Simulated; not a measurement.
# Ga4Ni2Y2, a composed functional: a self-consistent calculation at fixed positions

Program: an electronic-structure code (development build), plane waves with its own PAW datasets. The cell is strained, with displaced atoms. It was generated, and needn't be a real material.

## Input

Lengths are in Å, energies in eV and positions fractional. Keys for the starting density, mixing and convergence are left out.

```yaml
crystal:
  lattice:
    - [4.050582, -0.000791, 0.08758]
    - [2.026253, -5.064514, 0.009074]
    - [-0.140348, -0.045736, -6.520267]
  atoms:
    - { symbol: Ga, position: [0.362777, 0.279381, 0.956121] }
    - { symbol: Ga, position: [0.68948, 0.725623, 0.456019] }
    - { symbol: Ga, position: [0.615796, 0.718914, 0.059176] }
    - { symbol: Ga, position: [0.364976, 0.283644, 0.538312] }
    - { symbol: Ni, position: [0.765731, 0.438995, 0.740621] }
    - { symbol: Ni, position: [0.230405, 0.561651, 0.256481] }
    - { symbol: "Y", position: [0.086514, 0.846309, 0.740329] }
    - { symbol: "Y", position: [0.939731, 0.149614, 0.245223] }
kpoints:
  mp_grid: { grid: [5, 4, 3], shift: [0.5, 0.5, 0.5] }
magnetization:
  spin_polarized: false
scf:
  occupations: { method: fermi_dirac }
  lower_state_search: "off"
hamiltonian:
  pseudopotentials: { kind: paw }
  xc: { exchange: r2scan, correlation: pbe }
basis:
  ecutwfc: 500
```

## Result

- Free energy: -34571.3582 eV per cell, -4321.4198 eV per atom (its zero depends on the PAW datasets)
- Energy extrapolated to zero smearing: -34571.3116 eV per cell
- Valence electrons: 110
- k-points at the start of the run: 30
- Spin: not polarised

Electrons near each atom are the smooth valence density's integral over a sphere (radii in Å: Ga 1.40, Ni 1.38, Y 1.40). The spheres may overlap, only waves up to 11 Å⁻¹ are summed, and the values aren't ionic charges.

| Atom | Electrons |
|---|---|
| Ga 1 | 12.26 |
| Ga 2 | 12.37 |
| Ga 3 | 12.29 |
| Ga 4 | 12.35 |
| Ni 5 | 17.87 |
| Ni 6 | 17.95 |
| Y 7 | 8.96 |
| Y 8 | 8.95 |

Long-wave Fourier components of the smooth valence density, as its integral over the cell times exp(-iG·r), in electrons:

| h k l | d, Å | Re | Im |
|---|---|---|---|
| 0 0 1 | 6.515 | -2.44 | -1.52 |
| 0 1 0 | 5.064 | -29.0 | 0.27 |
| 0 1 1 | 4.025 | 13.1 | -0.81 |
| 0 1 -1 | 3.971 | -10.7 | -0.73 |
| 1 1 0 | 3.760 | -6.65 | 1.43 |
| 1 0 0 | 3.758 | -9.66 | -0.08 |
| 1 0 -1 | 3.321 | 11.5 | -2.26 |
| 1 1 -1 | 3.307 | -11.3 | -5.02 |
| 0 0 2 | 3.258 | -8.03 | -2.45 |
| 1 1 1 | 3.208 | 16.4 | -1.63 |
| 1 0 1 | 3.193 | -18.1 | -3.06 |
| 0 1 2 | 2.757 | 14.5 | -0.92 |
| 0 1 -2 | 2.723 | 12.3 | -1.73 |
| 1 2 0 | 2.594 | 13.8 | -2.03 |

This state isn't known to be the ground state.
